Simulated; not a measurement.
# Rb2F2Br4S2, a composed functional: a self-consistent calculation at fixed positions

Program: an electronic-structure code (development build), plane waves with its own PAW datasets. The cell is a known structure type with other elements put in, at an estimated volume. It was generated, and needn't be a real material.

## Input

Lengths are in Å, energies in eV and positions fractional. Keys for the starting density, mixing and convergence are left out.

```yaml
crystal:
  lattice:
    - [8.162612, 0.0, 0.0]
    - [0.0, 6.677363, 0.0]
    - [-1.623395, 0.0, 5.263861]
  atoms:
    - { symbol: Rb, position: [0.2854, 0.25, 0.1543] }
    - { symbol: Rb, position: [0.7146, 0.75, 0.8457] }
    - { symbol: F, position: [0.877, 0.25, 0.766] }
    - { symbol: F, position: [0.123, 0.75, 0.234] }
    - { symbol: Br, position: [0.6976, 0.0422, 0.3319] }
    - { symbol: Br, position: [0.3024, 0.5422, 0.6681] }
    - { symbol: Br, position: [0.3024, 0.9578, 0.6681] }
    - { symbol: Br, position: [0.6976, 0.4578, 0.3319] }
    - { symbol: S, position: [0.8305, 0.25, 0.4221] }
    - { symbol: S, position: [0.1695, 0.75, 0.5779] }
kpoints:
  mp_grid: { grid: [2, 2, 2], shift: [0, 0, 0] }
magnetization:
  spin_polarized: false
scf:
  occupations: { method: fermi_dirac }
hamiltonian:
  pseudopotentials: { kind: paw }
  xc:
    exchange: pbe
    correlation: pbe
    exx: { coeff: 0.249, omega: 0.103 }
basis:
  ecutwfc: 420
```

## Result

The hybrid ran on the mesh above. Its free energy and density were then corrected to a 3×3×4 mesh, by adding the change that a PBE run showed between the two meshes.

- Free energy: -21084.5779 eV per cell, -2108.4578 eV per atom (its zero depends on the PAW datasets)
- Valence electrons: 72
- k-points at the start of the run: 8
- Spin: not polarised

Electrons near each atom are the smooth valence density's integral over a sphere (radii in Å: Rb 1.40, F 0.96, Br 1.40, S 1.32). The spheres may overlap, only waves up to 11 Å⁻¹ are summed, and the values aren't ionic charges.

| Atom | Electrons |
|---|---|
| Rb 1 | 7.46 |
| Rb 2 | 7.46 |
| F 3 | 6.79 |
| F 4 | 6.79 |
| Br 5 | 6.93 |
| Br 6 | 6.93 |
| Br 7 | 6.93 |
| Br 8 | 6.93 |
| S 9 | 7.22 |
| S 10 | 7.22 |

Long-wave Fourier components of the smooth valence density, as its integral over the cell times exp(-iG·r), in electrons:

| h k l | d, Å | Re | Im |
|---|---|---|---|
| 1 0 0 | 7.800 | 3.82 | 0.00 |
| 0 0 1 | 5.264 | -9.09 | 0.00 |
| 1 0 -1 | 5.118 | -1.92 | 0.00 |
| 1 1 0 | 5.072 | 9.37 | 0.00 |
| 1 -1 0 | 5.072 | -9.37 | 0.00 |
| 0 1 1 | 4.134 | -4.67 | 0.00 |
| 0 1 -1 | 4.134 | 4.67 | 0.00 |
| 1 1 -1 | 4.062 | -23.5 | 0.00 |
| 1 -1 -1 | 4.062 | 23.5 | 0.00 |
| 2 0 0 | 3.900 | -26.2 | 0.00 |
| 1 0 1 | 3.867 | -1.73 | 0.00 |
| 2 0 -1 | 3.698 | 17.4 | 0.00 |
| 2 1 0 | 3.368 | 19.0 | 0.00 |
| 2 -1 0 | 3.368 | -19.0 | 0.00 |

This state isn't known to be the ground state.
